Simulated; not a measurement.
# Fe2Cl2O2, r2SCAN0: a self-consistent calculation at fixed positions

Program: an electronic-structure code (development build), plane waves with its own PAW datasets. The cell is a known structure type with other elements put in, at an estimated volume. It was generated, and needn't be a real material.

## Input

Lengths are in Å, energies in eV and positions fractional. Keys for the starting density, mixing and convergence are left out.

```yaml
crystal:
  lattice:
    - [3.774718, 0.0, 0.0]
    - [0.0, 3.295388, 0.0]
    - [0.0, 0.0, 7.898946]
  atoms:
    - { symbol: Fe, position: [0.0, 0.5, 0.1148], spin: 4.0 }
    - { symbol: Fe, position: [0.5, 0.0, 0.8852], spin: 4.0 }
    - { symbol: Cl, position: [0.0, 0.0, 0.3279], spin: 0.0 }
    - { symbol: Cl, position: [0.5, 0.5, 0.6721], spin: 0.0 }
    - { symbol: O, position: [0.0, 0.0, 0.9542], spin: 0.0 }
    - { symbol: O, position: [0.5, 0.5, 0.0458], spin: 0.0 }
kpoints:
  mp_grid: { grid: [5, 6, 3], shift: [0, 0, 0] }
magnetization:
  spin_polarized: true
scf:
  occupations: { method: fermi_dirac }
hamiltonian:
  pseudopotentials: { kind: paw }
  xc: r2scan0
basis:
  ecutwfc: 500
```

## Result

- Free energy: -12275.4189 eV per cell, -2045.9031 eV per atom (its zero depends on the PAW datasets)
- Energy extrapolated to zero smearing: -12275.4189 eV per cell
- Valence electrons: 58
- k-points at the start of the run: 24
- Spin: collinear
- Total spin moment of the cell: about 10.0 μB

Electrons near each atom are the smooth valence density's integral over a sphere (radii in Å: Fe 1.40, Cl 1.28, O 0.95). The spheres may overlap, only waves up to 11 Å⁻¹ are summed, and the values aren't ionic charges. The spin moments are the program's own, from other spheres that don't overlap.

| Atom | Electrons | Spin moment, μB |
|---|---|---|
| Fe 1 | 15.55 | 4.05 |
| Fe 2 | 15.55 | 4.05 |
| Cl 3 | 6.29 | 0.18 |
| Cl 4 | 6.29 | 0.18 |
| O 5 | 5.83 | 0.40 |
| O 6 | 5.83 | 0.40 |

Long-wave Fourier components of the smooth valence density, as its integral over the cell times exp(-iG·r), in electrons:

| h k l | d, Å | Re | Im |
|---|---|---|---|
| 0 0 1 | 7.899 | 27.5 | 0.00 |
| 0 0 2 | 3.950 | 6.55 | 0.00 |
| 1 0 1 | 3.406 | 0.00 | -20.1 |
| 1 0 -1 | 3.406 | 0.00 | 20.1 |
| 0 1 1 | 3.041 | 0.00 | 10.9 |
| 0 1 -1 | 3.041 | 0.00 | -10.9 |
| 1 0 2 | 2.729 | 0.00 | -11.3 |
| 1 0 -2 | 2.729 | 0.00 | 11.3 |
| 0 0 3 | 2.633 | -0.48 | 0.00 |
| 0 1 2 | 2.530 | 0.00 | 28.5 |
| 0 1 -2 | 2.530 | 0.00 | -28.5 |
| 1 1 0 | 2.482 | -6.85 | 0.00 |
| 1 -1 0 | 2.482 | -6.85 | 0.00 |
| 1 1 1 | 2.368 | -9.23 | 0.00 |

This state isn't known to be the ground state. A hybrid can settle in a wrong state on a partly filled d or f shell, so these values are doubtful.
